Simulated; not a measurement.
# Si2ZrCu2, PBE: a self-consistent calculation at fixed positions

Program: an electronic-structure code (development build), plane waves with its own PAW datasets. The cell is a known structure type with other elements put in, then strained and with its atoms displaced. It was generated, and needn't be a real material.

## Input

Lengths are in Å, energies in eV and positions fractional. Keys for the starting density, mixing and convergence are left out.

```yaml
crystal:
  lattice:
    - [-0.043295, 3.800996, -0.031543]
    - [3.837726, -0.043295, 0.023288]
    - [1.868145, 1.918225, -4.839397]
  atoms:
    - { symbol: Si, position: [0.364788, 0.377148, 0.24301] }
    - { symbol: Si, position: [0.635511, 0.61545, 0.782545] }
    - { symbol: Zr, position: [0.984851, 0.952675, 0.021778] }
    - { symbol: Cu, position: [0.746752, 0.255197, 0.519484] }
    - { symbol: Cu, position: [0.262045, 0.813895, 0.487618] }
kpoints:
  mp_grid: { grid: [5, 5, 4], shift: [0.0, 0.0, 0.0] }
magnetization:
  spin_polarized: false
scf:
  occupations: { method: fermi_dirac }
  lower_state_search: "off"
hamiltonian:
  pseudopotentials: { kind: paw }
  xc: pbe
basis:
  ecutwfc: 420
```

## Result

- Free energy: -18707.5486 eV per cell, -3741.5097 eV per atom (its zero depends on the PAW datasets)
- Energy extrapolated to zero smearing: -18707.5186 eV per cell
- Valence electrons: 58
- k-points at the start of the run: 51
- Spin: not polarised

Electrons near each atom are the smooth valence density's integral over a sphere (radii in Å: Si 1.40, Zr 1.40, Cu 1.40). The spheres may overlap, only waves up to 11 Å⁻¹ are summed, and the values aren't ionic charges.

| Atom | Electrons |
|---|---|
| Si 1 | 4.12 |
| Si 2 | 3.88 |
| Zr 3 | 10.03 |
| Cu 4 | 19.16 |
| Cu 5 | 19.21 |

Long-wave Fourier components of the smooth valence density, as its integral over the cell times exp(-iG·r), in electrons:

| h k l | d, Å | Re | Im |
|---|---|---|---|
| 0 0 1 | 4.835 | -24.4 | -0.52 |
| 0 1 0 | 3.581 | 9.95 | 0.82 |
| 1 0 1 | 3.556 | 2.70 | 0.02 |
| 0 1 1 | 3.552 | 1.88 | 1.94 |
| 1 0 0 | 3.517 | 3.33 | 0.72 |
| 1 -1 0 | 2.731 | -20.3 | -6.34 |
| 1 1 1 | 2.670 | -19.9 | 8.44 |
| 0 1 -1 | 2.482 | -2.55 | 3.46 |
| 1 0 2 | 2.478 | 8.91 | -1.17 |
| 0 1 2 | 2.454 | 4.57 | 0.17 |
| 1 0 -1 | 2.438 | 8.78 | 1.05 |
| 0 0 2 | 2.417 | 28.7 | -2.15 |
| 1 -1 1 | 2.398 | 29.0 | 2.73 |
| 1 -1 -1 | 2.357 | 29.1 | 5.10 |

This state isn't known to be the ground state.
